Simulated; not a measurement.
# Hg2Tb2, PBEsol: a self-consistent calculation at fixed positions

Program: an electronic-structure code (development build), plane waves with its own PAW datasets. The cell is a known structure type with other elements put in, at an estimated volume, with no exact symmetry. It was generated, and needn't be a real material.

## Input

Lengths are in Å, energies in eV and positions fractional. Keys for the starting density, mixing and convergence are left out.

```yaml
crystal:
  lattice:
    - [3.886283, 0.060943, -3.71257]
    - [0.036005, 3.852629, -0.024938]
    - [3.648519, 0.011066, 3.474807]
  atoms:
    - { symbol: Hg, position: [0.020221, 0.99184, 0.975723] }
    - { symbol: Hg, position: [0.503104, 0.972015, 0.517069] }
    - { symbol: Tb, position: [0.984871, 0.493893, 0.498844], spin: 4.48, spin_axis: [0.0, 0.0, 1.0] }
    - { symbol: Tb, position: [0.509494, 0.491154, 0.018053], spin: 4.48, spin_axis: [1.0, 0.0, 0.0] }
kpoints:
  mp_grid: { grid: [4, 5, 4], shift: [0.5, 0.0, 0.5] }
magnetization:
  noncollinear: true
  spin_orbit: false
scf:
  occupations: { method: fermi_dirac }
hamiltonian:
  pseudopotentials: { kind: paw }
  xc: pbesol
basis:
  ecutwfc: 420
```

## Result

The moments were held by a constraint that the input above leaves out: spin_locking {"lock_directions": true}.

- Free energy: -47012.6493 eV per cell, -11753.1623 eV per atom (its zero depends on the PAW datasets)
- Energy extrapolated to zero smearing: -47012.3840 eV per cell
- Valence electrons: 78
- k-points at the start of the run: 40
- Spin: spinor wavefunctions
- Total spin moment of the cell: about (5.9, 0.0, 5.9) μB

Electrons near each atom are the smooth valence density's integral over a sphere (radii in Å: Hg 1.40, Tb 1.40). The spheres may overlap, only waves up to 11 Å⁻¹ are summed, and the values aren't ionic charges. The spin moments are the program's own, under a smooth weight round each atom that overlaps its neighbours', so an atom can show some of a neighbour's spin and they needn't add up to the total.

| Atom | Electrons | Spin moment (x, y, z), μB |
|---|---|---|
| Hg 1 | 18.67 | 0.00, 0.00, 0.01 |
| Hg 2 | 18.68 | 0.01, 0.00, 0.00 |
| Tb 3 | 16.72 | 0.00, 0.00, 5.56 |
| Tb 4 | 16.72 | 5.55, 0.00, 0.00 |

Long-wave Fourier components of the smooth valence density, as its integral over the cell times exp(-iG·r), in electrons:

| h k l | d, Å | Re | Im |
|---|---|---|---|
| 1 0 0 | 5.368 | -0.18 | 0.60 |
| 0 0 1 | 5.033 | -0.20 | 2.49 |
| 0 1 0 | 3.852 | 2.37 | 2.10 |
| 1 0 1 | 3.761 | 2.72 | -0.54 |
| 1 0 -1 | 3.588 | 1.99 | -4.55 |
| 1 1 0 | 3.163 | 0.23 | -4.65 |
| 1 -1 0 | 3.097 | -0.01 | -1.79 |
| 0 1 1 | 3.064 | -0.22 | 2.88 |
| 0 1 -1 | 3.054 | 0.60 | -6.40 |
| 1 1 1 | 2.716 | 43.7 | 1.68 |
| 2 0 0 | 2.684 | 42.9 | -2.53 |
| 1 -1 1 | 2.667 | 42.4 | -5.31 |
| 1 1 -1 | 2.642 | 42.0 | 2.81 |
| 1 -1 -1 | 2.609 | 41.7 | -4.03 |

An open f shell has many self-consistent states, and a run often ends in a higher one.
